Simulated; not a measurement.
# Sr2TiO4, r2SCAN +U: a self-consistent calculation at fixed positions

Program: an electronic-structure code (development build), plane waves with its own PAW datasets. The cell is a known structure type with other elements put in, at an estimated volume. It was generated, and needn't be a real material.

## Input

Lengths are in Å, energies in eV and positions fractional. Keys for the starting density, mixing and convergence are left out.

```yaml
crystal:
  lattice:
    - [0.0, 3.824848, 0.0]
    - [3.824848, 0.0, 0.0]
    - [1.912424, 1.912424, -6.294014]
  atoms:
    - { symbol: Sr, position: [0.3526, 0.3526, 0.2948] }
    - { symbol: Sr, position: [0.6474, 0.6474, 0.7052] }
    - { symbol: Ti, position: [0.0, 0.0, 0.0] }
    - { symbol: O, position: [0.5, 0.0, 0.0] }
    - { symbol: O, position: [0.0, 0.5, 0.0] }
    - { symbol: O, position: [0.1625, 0.1625, 0.675] }
    - { symbol: O, position: [0.8375, 0.8375, 0.325] }
kpoints:
  mp_grid: { grid: [5, 5, 3], shift: [0.0, 0.0, 0.5] }
magnetization:
  spin_polarized: false
scf:
  occupations: { method: fermi_dirac }
hamiltonian:
  pseudopotentials: { kind: paw }
  xc: r2scan
  hubbard:
    projectors: all-electron-ortho-atomic
    sites: [{ species: Ti, l: d, u_eff: 4.33 }]
basis:
  ecutwfc: 500
```

## Result

- Free energy: -11898.1961 eV per cell, -1699.7423 eV per atom (its zero depends on the PAW datasets)
- Energy extrapolated to zero smearing: -11898.1961 eV per cell
- Valence electrons: 56
- k-points at the start of the run: 24
- Spin: not polarised

Electrons near each atom are the smooth valence density's integral over a sphere (radii in Å: Sr 1.40, Ti 1.40, O 0.95). The spheres may overlap, only waves up to 11 Å⁻¹ are summed, and the values aren't ionic charges.

| Atom | Electrons |
|---|---|
| Sr 1 | 8.12 |
| Sr 2 | 8.12 |
| Ti 3 | 12.01 |
| O 4 | 5.86 |
| O 5 | 5.86 |
| O 6 | 5.71 |
| O 7 | 5.71 |

Eigenvalues of the Hubbard occupation matrices (for one spin):

- Ti 3 3d: 0.16 0.16 0.16 0.30 0.30

Long-wave Fourier components of the smooth valence density, as its integral over the cell times exp(-iG·r), in electrons:

| h k l | d, Å | Re | Im |
|---|---|---|---|
| 0 0 1 | 6.294 | 12.0 | 0.00 |
| 0 1 0 | 3.660 | 6.53 | 0.00 |
| 0 1 1 | 3.660 | 6.53 | 0.00 |
| 1 0 0 | 3.660 | 6.53 | 0.00 |
| 1 0 1 | 3.660 | 6.53 | 0.00 |
| 0 0 2 | 3.147 | 2.78 | 0.00 |
| 0 1 2 | 2.827 | 6.02 | 0.00 |
| 0 1 -1 | 2.827 | 6.02 | 0.00 |
| 1 0 2 | 2.827 | 6.02 | 0.00 |
| 1 0 -1 | 2.827 | 6.02 | 0.00 |
| 1 1 1 | 2.705 | 14.7 | 0.00 |
| 1 -1 0 | 2.705 | 14.7 | 0.00 |
| 1 1 0 | 2.485 | -7.55 | 0.00 |
| 1 1 2 | 2.485 | -7.55 | 0.00 |

This state isn't known to be the ground state.
